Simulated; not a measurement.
# HgAg2I6In2, PBE: a self-consistent calculation at fixed positions

Program: an electronic-structure code (development build), plane waves with its own PAW datasets. The cell is a stack of two films. It was generated, and needn't be a real material.

## Input

Lengths are in Å, energies in eV and positions fractional. Keys for the starting density, mixing and convergence are left out.

```yaml
crystal:
  lattice:
    - [5.388697, -0.01405, -0.098743]
    - [2.677283, 6.635589, -0.082363]
    - [-0.211438, -0.058161, 11.392915]
  atoms:
    - { symbol: Hg, position: [0.784901, 0.429113, 0.439484] }
    - { symbol: Ag, position: [0.387993, 0.200156, 0.142322] }
    - { symbol: I, position: [0.28544, 0.915303, 0.075801] }
    - { symbol: I, position: [0.998272, 0.511407, 0.224398] }
    - { symbol: I, position: [0.676367, 0.119196, 0.357176] }
    - { symbol: I, position: [0.358205, 0.728206, 0.512001] }
    - { symbol: Ag, position: [0.068915, 0.810477, 0.298071] }
    - { symbol: In, position: [0.220778, 0.872385, 0.881669] }
    - { symbol: In, position: [0.461602, 0.459616, 0.717571] }
    - { symbol: I, position: [0.999167, 0.421728, 0.8709] }
    - { symbol: I, position: [0.70937, 0.97583, 0.700645] }
kpoints:
  mp_grid: { grid: [4, 3, 2], shift: [0.5, 0.0, 0.0] }
magnetization:
  spin_polarized: false
scf:
  occupations: { method: fermi_dirac }
  lower_state_search: "off"
hamiltonian:
  pseudopotentials: { kind: paw }
  xc: pbe
basis:
  ecutwfc: 420
```

## Result

- Free energy: -85265.1438 eV per cell, -7751.3767 eV per atom (its zero depends on the PAW datasets)
- Energy extrapolated to zero smearing: -85265.0577 eV per cell
- Valence electrons: 186
- k-points at the start of the run: 12
- Spin: not polarised

Electrons near each atom are the smooth valence density's integral over a sphere (radii in Å: Hg 1.40, Ag 1.40, I 1.40, In 1.40). The spheres may overlap, only waves up to 11 Å⁻¹ are summed, and the values aren't ionic charges.

| Atom | Electrons |
|---|---|
| Hg 1 | 18.63 |
| Ag 2 | 18.20 |
| I 3 | 15.48 |
| I 4 | 15.25 |
| I 5 | 15.21 |
| I 6 | 15.14 |
| Ag 7 | 18.27 |
| In 8 | 11.65 |
| In 9 | 11.31 |
| I 10 | 15.07 |
| I 11 | 15.05 |

Long-wave Fourier components of the smooth valence density, as its integral over the cell times exp(-iG·r), in electrons:

| h k l | d, Å | Re | Im |
|---|---|---|---|
| 0 0 1 | 11.387 | -8.32 | -26.1 |
| 0 1 0 | 6.642 | 0.96 | 5.72 |
| 0 1 -1 | 5.763 | 18.8 | -3.47 |
| 0 1 1 | 5.712 | 9.88 | -13.1 |
| 0 0 2 | 5.693 | -20.9 | 13.2 |
| 1 0 0 | 5.001 | 4.16 | -11.8 |
| 1 1 0 | 4.982 | 7.73 | 2.54 |
| 1 0 -1 | 4.631 | 17.7 | -23.0 |
| 1 1 -1 | 4.629 | -38.1 | -17.0 |
| 1 0 1 | 4.528 | 2.52 | -52.9 |
| 1 1 1 | 4.502 | -20.9 | -0.92 |
| 0 1 -2 | 4.345 | 0.28 | 20.8 |
| 0 1 2 | 4.301 | -4.09 | -9.63 |
| 1 1 -2 | 3.822 | 7.95 | -69.0 |

This state isn't known to be the ground state.
